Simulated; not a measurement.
# Fe3Ir, a composed functional: a self-consistent calculation at fixed positions

Program: an electronic-structure code (development build), plane waves with its own PAW datasets. The cell is a known structure type with other elements put in, at an estimated volume. It was generated, and needn't be a real material.

## Input

Lengths are in Å, energies in eV and positions fractional. Keys for the starting density, mixing and convergence are left out.

```yaml
crystal:
  lattice:
    - [3.870453, 0.0, 0.0]
    - [0.0, 3.870453, 0.0]
    - [0.0, 0.0, 3.870453]
  atoms:
    - { symbol: Fe, position: [0.0, 0.5, 0.5] }
    - { symbol: Fe, position: [0.5, 0.0, 0.5] }
    - { symbol: Fe, position: [0.5, 0.5, 0.0] }
    - { symbol: Ir, position: [0.0, 0.0, 0.0] }
kpoints:
  mp_grid: { grid: [5, 5, 5], shift: [0.0, 0.0, 0.0] }
magnetization:
  spin_polarized: false
scf:
  occupations: { method: fermi_dirac }
  lower_state_search: "off"
hamiltonian:
  pseudopotentials: { kind: paw }
  xc: { exchange: { pbe: 0.25, slater: 0.75 }, correlation: pbe }
basis:
  ecutwfc: 420
```

## Result

- Free energy: -24904.0122 eV per cell, -6226.0031 eV per atom (its zero depends on the PAW datasets)
- Energy extrapolated to zero smearing: -24903.8535 eV per cell
- Valence electrons: 65
- k-points at the start of the run: 10
- Spin: not polarised

Electrons near each atom are the smooth valence density's integral over a sphere (radii in Å: Fe 1.40, Ir 1.40). The spheres may overlap, only waves up to 11 Å⁻¹ are summed, and the values aren't ionic charges.

| Atom | Electrons |
|---|---|
| Fe 1 | 15.52 |
| Fe 2 | 15.52 |
| Fe 3 | 15.52 |
| Ir 4 | 15.76 |

Long-wave Fourier components of the smooth valence density, as its integral over the cell times exp(-iG·r), in electrons:

| h k l | d, Å | Re | Im |
|---|---|---|---|
| 0 0 1 | 3.870 | -0.77 | 0.00 |
| 0 1 0 | 3.870 | -0.77 | 0.00 |
| 1 0 0 | 3.870 | -0.77 | 0.00 |
| 0 1 1 | 2.737 | -1.81 | 0.00 |
| 0 1 -1 | 2.737 | -1.81 | 0.00 |
| 1 0 1 | 2.737 | -1.81 | 0.00 |
| 1 0 -1 | 2.737 | -1.81 | 0.00 |
| 1 1 0 | 2.737 | -1.81 | 0.00 |
| 1 -1 0 | 2.737 | -1.81 | 0.00 |
| 1 1 1 | 2.235 | 34.3 | 0.00 |
| 1 1 -1 | 2.235 | 34.3 | 0.00 |
| 1 -1 1 | 2.235 | 34.3 | 0.00 |
| 1 -1 -1 | 2.235 | 34.3 | 0.00 |
| 0 0 2 | 1.935 | 29.4 | 0.00 |

This state isn't known to be the ground state.
